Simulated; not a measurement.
# CuO, PBE0: a self-consistent calculation at fixed positions

Program: an electronic-structure code (development build), plane waves with its own PAW datasets. The cell is a known structure type with other elements put in, at an estimated volume. It was generated, and needn't be a real material.

## Input

Lengths are in Å, energies in eV and positions fractional. Keys for the starting density, mixing and convergence are left out.

```yaml
crystal:
  lattice:
    - [3.782997, 0.0, 0.0]
    - [0.0, 5.913816, 0.0]
    - [0.0, 0.0, 3.513881]
  atoms:
    - { symbol: Cu, position: [0.0, 0.0, 0.0], spin: 1.0 }
    - { symbol: O, position: [0.5, 0.0, 0.0] }
kpoints:
  mp_grid: { grid: [3, 2, 3], shift: [0, 0, 0] }
magnetization:
  spin_polarized: true
scf:
  occupations: { method: fermi_dirac }
  lower_state_search: full
hamiltonian:
  pseudopotentials: { kind: paw }
  xc: pbe0
basis:
  ecutwfc: 420
```

## Result

The hybrid ran on the mesh above. Its free energy and density were then corrected to a 5×3×5 mesh, by adding the change that a PBE run showed between the two meshes.

- Free energy: -7188.2757 eV per cell, -3594.1379 eV per atom (its zero depends on the PAW datasets)
- Valence electrons: 25
- Spin: collinear
- Total spin moment of the cell: about 1.0 μB

Electrons near each atom are the smooth valence density's integral over a sphere (radii in Å: Cu 1.40, O 0.95). The spheres may overlap, only waves up to 11 Å⁻¹ are summed, and the values aren't ionic charges. The spin moments are the program's own, from other spheres that don't overlap.

| Atom | Electrons | Spin moment, μB |
|---|---|---|
| Cu 1 | 18.51 | 0.39 |
| O 2 | 5.48 | 0.62 |

Long-wave Fourier components of the smooth valence density, as its integral over the cell times exp(-iG·r), in electrons:

| h k l | d, Å | Re | Im |
|---|---|---|---|
| 0 1 0 | 5.914 | 23.1 | 0.00 |
| 1 0 0 | 3.783 | 10.6 | 0.00 |
| 0 0 1 | 3.514 | 20.2 | 0.00 |
| 1 1 0 | 3.187 | 10.2 | 0.00 |
| 1 -1 0 | 3.187 | 10.2 | 0.00 |
| 0 1 1 | 3.021 | 19.0 | 0.00 |
| 0 1 -1 | 3.021 | 19.0 | 0.00 |
| 0 2 0 | 2.957 | 18.8 | 0.00 |
| 1 0 1 | 2.575 | 9.60 | 0.00 |
| 1 0 -1 | 2.575 | 9.60 | 0.00 |
| 1 1 1 | 2.361 | 9.28 | 0.00 |
| 1 1 -1 | 2.361 | 9.28 | 0.00 |
| 1 -1 1 | 2.361 | 9.28 | 0.00 |
| 1 -1 -1 | 2.361 | 9.28 | 0.00 |

This state isn't known to be the ground state.
